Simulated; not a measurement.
# PdCl, PBE with spin-orbit coupling: a self-consistent calculation at fixed positions

Program: an electronic-structure code (development build), plane waves with its own PAW datasets. The cell is a known structure type with other elements put in, at an estimated volume. It was generated, and needn't be a real material.

## Input

Lengths are in Å, energies in eV and positions fractional. Keys for the starting density, mixing and convergence are left out.

```yaml
crystal:
  lattice:
    - [0.0, 2.7893011, 2.7893011]
    - [2.7893011, 0.0, 2.7893011]
    - [2.7893011, 2.7893011, 0.0]
  atoms:
    - { symbol: Pd, position: [0.0, 0.0, 0.0], spin: 1, spin_axis: [0.70711, 0.70711, 0.0] }
    - { symbol: Cl, position: [0.25, 0.25, 0.25] }
kpoints:
  mp_grid: { grid: [6, 6, 6], shift: [0.0, 0.0, 0.0] }
magnetization:
  noncollinear: true
  spin_orbit: true
scf:
  occupations: { method: fermi_dirac }
hamiltonian:
  pseudopotentials: { kind: paw_fr }
  xc: pbe
basis:
  ecutwfc: 420
```

## Result

- Free energy: -8054.2682 eV per cell, -4027.1341 eV per atom (its zero depends on the PAW datasets)
- Energy extrapolated to zero smearing: -8054.2256 eV per cell
- Valence electrons: 25
- k-points at the start of the run: 75
- Spin: spinor wavefunctions, with every site's spin moment under 0.01 μB

Electrons near each atom are the smooth valence density's integral over a sphere (radii in Å: Pd 1.40, Cl 1.28). The spheres may overlap, only waves up to 11 Å⁻¹ are summed, and the values aren't ionic charges.

| Atom | Electrons |
|---|---|
| Pd 1 | 17.23 |
| Cl 2 | 6.35 |

Long-wave Fourier components of the smooth valence density, as its integral over the cell times exp(-iG·r), in electrons:

| h k l | d, Å | Re | Im |
|---|---|---|---|
| 0 0 1 | 3.221 | 12.3 | -3.78 |
| 0 1 0 | 3.221 | 12.3 | -3.78 |
| 1 0 0 | 3.221 | 12.3 | -3.78 |
| 1 1 1 | 3.221 | 12.3 | 3.78 |
| 0 1 1 | 2.789 | 7.89 | 0.00 |
| 1 0 1 | 2.789 | 7.89 | 0.00 |
| 1 1 0 | 2.789 | 7.89 | 0.00 |
| 0 1 -1 | 1.972 | 8.63 | 0.00 |
| 1 0 -1 | 1.972 | 8.63 | 0.00 |
| 1 1 2 | 1.972 | 8.63 | 0.00 |
| 1 2 1 | 1.972 | 8.63 | 0.00 |
| 1 -1 0 | 1.972 | 8.63 | 0.00 |
| 2 1 1 | 1.972 | 8.63 | 0.00 |
| 0 1 2 | 1.682 | 5.50 | 0.61 |

This state isn't known to be the ground state.
